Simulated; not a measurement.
# B2FeMoBr6, BLYP: a self-consistent calculation at fixed positions

Program: an electronic-structure code (development build), plane waves with its own PAW datasets. The cell is a known structure type with other elements put in, at an estimated volume. It was generated, and needn't be a real material.

## Input

Lengths are in Å, energies in eV and positions fractional. Keys for the starting density, mixing and convergence are left out.

```yaml
crystal:
  lattice:
    - [0.0, 4.682878, 4.682878]
    - [4.682878, 0.0, 4.682878]
    - [4.682878, 4.682878, 0.0]
  atoms:
    - { symbol: B, position: [0.25, 0.25, 0.25] }
    - { symbol: B, position: [0.75, 0.75, 0.75] }
    - { symbol: Fe, position: [0.5, 0.5, 0.5] }
    - { symbol: Mo, position: [0.0, 0.0, 0.0] }
    - { symbol: Br, position: [0.7568, 0.2432, 0.2432] }
    - { symbol: Br, position: [0.2432, 0.7568, 0.2432] }
    - { symbol: Br, position: [0.2432, 0.7568, 0.7568] }
    - { symbol: Br, position: [0.7568, 0.2432, 0.7568] }
    - { symbol: Br, position: [0.2432, 0.2432, 0.7568] }
    - { symbol: Br, position: [0.7568, 0.7568, 0.2432] }
kpoints:
  mp_grid: { grid: [4, 4, 4], shift: [0.0, 0.0, 0.0] }
magnetization:
  spin_polarized: false
scf:
  occupations: { method: fermi_dirac }
  lower_state_search: "off"
hamiltonian:
  pseudopotentials: { kind: paw }
  xc: blyp
basis:
  ecutwfc: 420
```

## Result

- Free energy: -26525.5543 eV per cell, -2652.5554 eV per atom (its zero depends on the PAW datasets)
- Energy extrapolated to zero smearing: -26525.3453 eV per cell
- Valence electrons: 78
- k-points at the start of the run: 8
- Spin: not polarised

Electrons near each atom are the smooth valence density's integral over a sphere (radii in Å: B 1.15, Fe 1.40, Mo 1.40, Br 1.40). The spheres may overlap, only waves up to 11 Å⁻¹ are summed, and the values aren't ionic charges.

| Atom | Electrons |
|---|---|
| B 1 | 1.88 |
| B 2 | 1.88 |
| Fe 3 | 15.88 |
| Mo 4 | 13.68 |
| Br 5 | 6.37 |
| Br 6 | 6.37 |
| Br 7 | 6.37 |
| Br 8 | 6.37 |
| Br 9 | 6.37 |
| Br 10 | 6.37 |

Long-wave Fourier components of the smooth valence density, as its integral over the cell times exp(-iG·r), in electrons:

| h k l | d, Å | Re | Im |
|---|---|---|---|
| 0 0 1 | 5.407 | -1.46 | 0.00 |
| 0 1 0 | 5.407 | -1.46 | 0.00 |
| 1 0 0 | 5.407 | -1.46 | 0.00 |
| 1 1 1 | 5.407 | -1.46 | 0.00 |
| 0 1 1 | 4.683 | 30.1 | 0.00 |
| 1 0 1 | 4.683 | 30.1 | 0.00 |
| 1 1 0 | 4.683 | 30.1 | 0.00 |
| 0 1 -1 | 3.311 | 16.5 | 0.00 |
| 1 0 -1 | 3.311 | 16.5 | 0.00 |
| 1 1 2 | 3.311 | 16.5 | 0.00 |
| 1 2 1 | 3.311 | 16.5 | 0.00 |
| 1 -1 0 | 3.311 | 16.5 | 0.00 |
| 2 1 1 | 3.311 | 16.5 | 0.00 |
| 0 1 2 | 2.824 | -4.00 | 0.00 |

This state isn't known to be the ground state.
